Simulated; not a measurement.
# O2NaCu, PBE: a self-consistent calculation at fixed positions

Program: an electronic-structure code (development build), plane waves with its own PAW datasets. The cell is strained, with displaced atoms. It was generated, and needn't be a real material.

## Input

Lengths are in Å, energies in eV and positions fractional. Keys for the starting density, mixing and convergence are left out.

```yaml
crystal:
  lattice:
    - [2.716453, -0.009092, 0.012196]
    - [1.340514, 5.188848, 0.014606]
    - [1.370974, -0.03262, 3.142986]
  atoms:
    - { symbol: O, position: [0.467131, 0.229564, 0.908475] }
    - { symbol: O, position: [0.579323, 0.771104, 0.090209] }
    - { symbol: Na, position: [0.020354, 0.499252, 0.493435] }
    - { symbol: Cu, position: [0.00121, 0.00676, 0.003684] }
kpoints:
  mp_grid: { grid: [7, 4, 6], shift: [0.0, 0.5, 0.5] }
magnetization:
  spin_polarized: false
scf:
  occupations: { method: methfessel_paxton, width: 0.1398 }
  lower_state_search: "off"
hamiltonian:
  pseudopotentials: { kind: paw }
  xc: pbe
basis:
  ecutwfc: 420
```

## Result

- Free energy: -9245.3185 eV per cell, -2311.3296 eV per atom (its zero depends on the PAW datasets)
- Energy extrapolated to zero smearing: -9245.3186 eV per cell
- Valence electrons: 40
- k-points at the start of the run: 84
- Spin: not polarised

Electrons near each atom are the smooth valence density's integral over a sphere (radii in Å: O 0.95, Na 1.40, Cu 1.40). The spheres may overlap, only waves up to 11 Å⁻¹ are summed, and the values aren't ionic charges.

| Atom | Electrons |
|---|---|
| O 1 | 5.69 |
| O 2 | 5.65 |
| Na 3 | 8.52 |
| Cu 4 | 19.92 |

Long-wave Fourier components of the smooth valence density, as its integral over the cell times exp(-iG·r), in electrons:

| h k l | d, Å | Re | Im |
|---|---|---|---|
| 0 1 0 | 5.193 | 10.5 | -0.75 |
| 0 0 1 | 3.137 | 15.5 | -0.58 |
| 0 1 -1 | 2.694 | 16.4 | -0.48 |
| 0 1 1 | 2.676 | 25.1 | -0.60 |
| 0 2 0 | 2.597 | 11.8 | -1.05 |
| 1 0 1 | 2.436 | 2.36 | 0.77 |
| 1 1 1 | 2.426 | 12.4 | -0.49 |
| 1 0 0 | 2.419 | 11.9 | 0.17 |
| 1 1 0 | 2.415 | 3.43 | 0.62 |
| 1 -1 1 | 2.036 | 21.3 | -0.99 |
| 1 -1 0 | 2.022 | 7.47 | 0.90 |
| 1 2 1 | 2.018 | 8.30 | -1.25 |
| 1 2 0 | 2.016 | 21.7 | -2.45 |
| 0 2 -1 | 2.007 | 0.30 | -0.48 |

This state isn't known to be the ground state.
